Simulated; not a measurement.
# Ru4La2, PBE: a self-consistent calculation at fixed positions

Program: an electronic-structure code (development build), plane waves with its own PAW datasets. The cell is strained, with displaced atoms. It was generated, and needn't be a real material.

## Input

Lengths are in Å, energies in eV and positions fractional. Keys for the starting density, mixing and convergence are left out.

```yaml
crystal:
  lattice:
    - [-0.046381, 4.024555, 3.896566]
    - [3.764479, 0.055445, 3.79474]
    - [3.854353, 4.012604, -0.034429]
  atoms:
    - { symbol: Ru, position: [0.66241, 0.615975, 0.620446] }
    - { symbol: Ru, position: [0.159152, 0.556445, 0.638548] }
    - { symbol: Ru, position: [0.642373, 0.654512, 0.081851] }
    - { symbol: Ru, position: [0.603618, 0.099299, 0.628892] }
    - { symbol: La, position: [0.016866, 0.978573, 0.970666] }
    - { symbol: La, position: [0.201334, 0.244795, 0.253524] }
kpoints:
  mp_grid: { grid: [4, 4, 4], shift: [0.0, 0.5, 0.5] }
magnetization:
  spin_polarized: false
scf:
  occupations: { method: fermi_dirac }
  lower_state_search: "off"
hamiltonian:
  pseudopotentials: { kind: paw }
  xc: pbe
basis:
  ecutwfc: 420
```

## Result

- Free energy: -36015.0330 eV per cell, -6002.5055 eV per atom (its zero depends on the PAW datasets)
- Energy extrapolated to zero smearing: -36014.9047 eV per cell
- Valence electrons: 86
- k-points at the start of the run: 32
- Spin: not polarised

Electrons near each atom are the smooth valence density's integral over a sphere (radii in Å: Ru 1.40, La 1.40). The spheres may overlap, only waves up to 11 Å⁻¹ are summed, and the values aren't ionic charges.

| Atom | Electrons |
|---|---|
| Ru 1 | 15.19 |
| Ru 2 | 15.20 |
| Ru 3 | 15.18 |
| Ru 4 | 15.27 |
| La 5 | 8.40 |
| La 6 | 8.39 |

Long-wave Fourier components of the smooth valence density, as its integral over the cell times exp(-iG·r), in electrons:

| h k l | d, Å | Re | Im |
|---|---|---|---|
| 1 0 0 | 4.559 | -8.96 | 10.5 |
| 0 0 1 | 4.541 | -8.52 | 15.8 |
| 1 1 1 | 4.482 | -8.37 | -14.4 |
| 0 1 0 | 4.400 | -11.2 | 9.98 |
| 1 0 1 | 3.990 | 0.69 | -1.54 |
| 1 1 0 | 3.861 | -11.1 | -1.85 |
| 0 1 1 | 3.831 | 2.08 | 2.30 |
| 2 1 1 | 2.799 | 6.13 | 8.99 |
| 1 1 2 | 2.780 | 6.48 | 3.82 |
| 1 0 -1 | 2.769 | 6.72 | 3.74 |
| 0 1 -1 | 2.751 | 6.58 | 6.92 |
| 1 -1 0 | 2.748 | 7.83 | 3.86 |
| 1 2 1 | 2.672 | 5.21 | 2.19 |
| 2 0 1 | 2.402 | 14.4 | 7.41 |

This state isn't known to be the ground state.
